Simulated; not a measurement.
# Na4Ni2Y2, a composed functional: a self-consistent calculation at fixed positions

Program: an electronic-structure code (development build), plane waves with its own PAW datasets. The cell is a known structure type with other elements put in, at an estimated volume. It was generated, and needn't be a real material.

## Input

Lengths are in Å, energies in eV and positions fractional. Keys for the starting density, mixing and convergence are left out.

```yaml
crystal:
  lattice:
    - [2.742785, 2.772395, 0.0]
    - [2.742785, -2.772395, 0.0]
    - [0.0, 0.0, -10.05213]
  atoms:
    - { symbol: Na, position: [0.25, 0.25, 0.0] }
    - { symbol: Na, position: [0.75, 0.75, 0.0] }
    - { symbol: Ni, position: [0.25, 0.25, 0.5] }
    - { symbol: Ni, position: [0.75, 0.75, 0.5] }
    - { symbol: "Y", position: [0.25, 0.75, 0.76584] }
    - { symbol: "Y", position: [0.75, 0.25, 0.23416] }
    - { symbol: Na, position: [0.25, 0.75, 0.3414] }
    - { symbol: Na, position: [0.75, 0.25, 0.6586] }
kpoints:
  mp_grid: { grid: [3, 3, 1], shift: [0, 0, 0] }
magnetization:
  spin_polarized: false
scf:
  occupations: { method: gaussian, width: 0.1652 }
hamiltonian:
  pseudopotentials: { kind: paw }
  xc: { exchange: pbe, correlation: pbe, exx: { coeff: 0.185 } }
basis:
  ecutwfc: 420
```

## Result

The hybrid ran on the mesh above. Its free energy and density were then corrected to a 5×5×2 mesh, by adding the change that a PBE run showed between the two meshes.

- Free energy: -25316.6077 eV per cell, -3164.5760 eV per atom (its zero depends on the PAW datasets)
- Valence electrons: 94
- k-points at the start of the run: 4
- Spin: not polarised

Electrons near each atom are the smooth valence density's integral over a sphere (radii in Å: Na 1.40, Ni 1.38, Y 1.40). The spheres may overlap, only waves up to 11 Å⁻¹ are summed, and the values aren't ionic charges.

| Atom | Electrons |
|---|---|
| Na 1 | 8.57 |
| Na 2 | 8.57 |
| Ni 3 | 17.43 |
| Ni 4 | 17.43 |
| Y 5 | 8.85 |
| Y 6 | 8.85 |
| Na 7 | 8.82 |
| Na 8 | 8.82 |

Long-wave Fourier components of the smooth valence density, as its integral over the cell times exp(-iG·r), in electrons:

| h k l | d, Å | Re | Im |
|---|---|---|---|
| 0 0 1 | 10.052 | -25.2 | 0.00 |
| 0 0 2 | 5.026 | 25.9 | 0.00 |
| 0 1 1 | 3.636 | -0.44 | 0.00 |
| 0 1 -1 | 3.636 | 0.44 | 0.00 |
| 1 0 1 | 3.636 | 0.44 | 0.00 |
| 1 0 -1 | 3.636 | -0.44 | 0.00 |
| 0 0 3 | 3.351 | -4.64 | 0.00 |
| 0 1 2 | 3.081 | -14.2 | 0.00 |
| 0 1 -2 | 3.081 | 14.2 | 0.00 |
| 1 0 2 | 3.081 | 14.2 | 0.00 |
| 1 0 -2 | 3.081 | -14.2 | 0.00 |
| 1 -1 0 | 2.772 | 16.9 | 0.00 |
| 1 1 0 | 2.743 | -16.8 | 0.00 |
| 1 -1 1 | 2.673 | -7.15 | 0.00 |

This state isn't known to be the ground state.
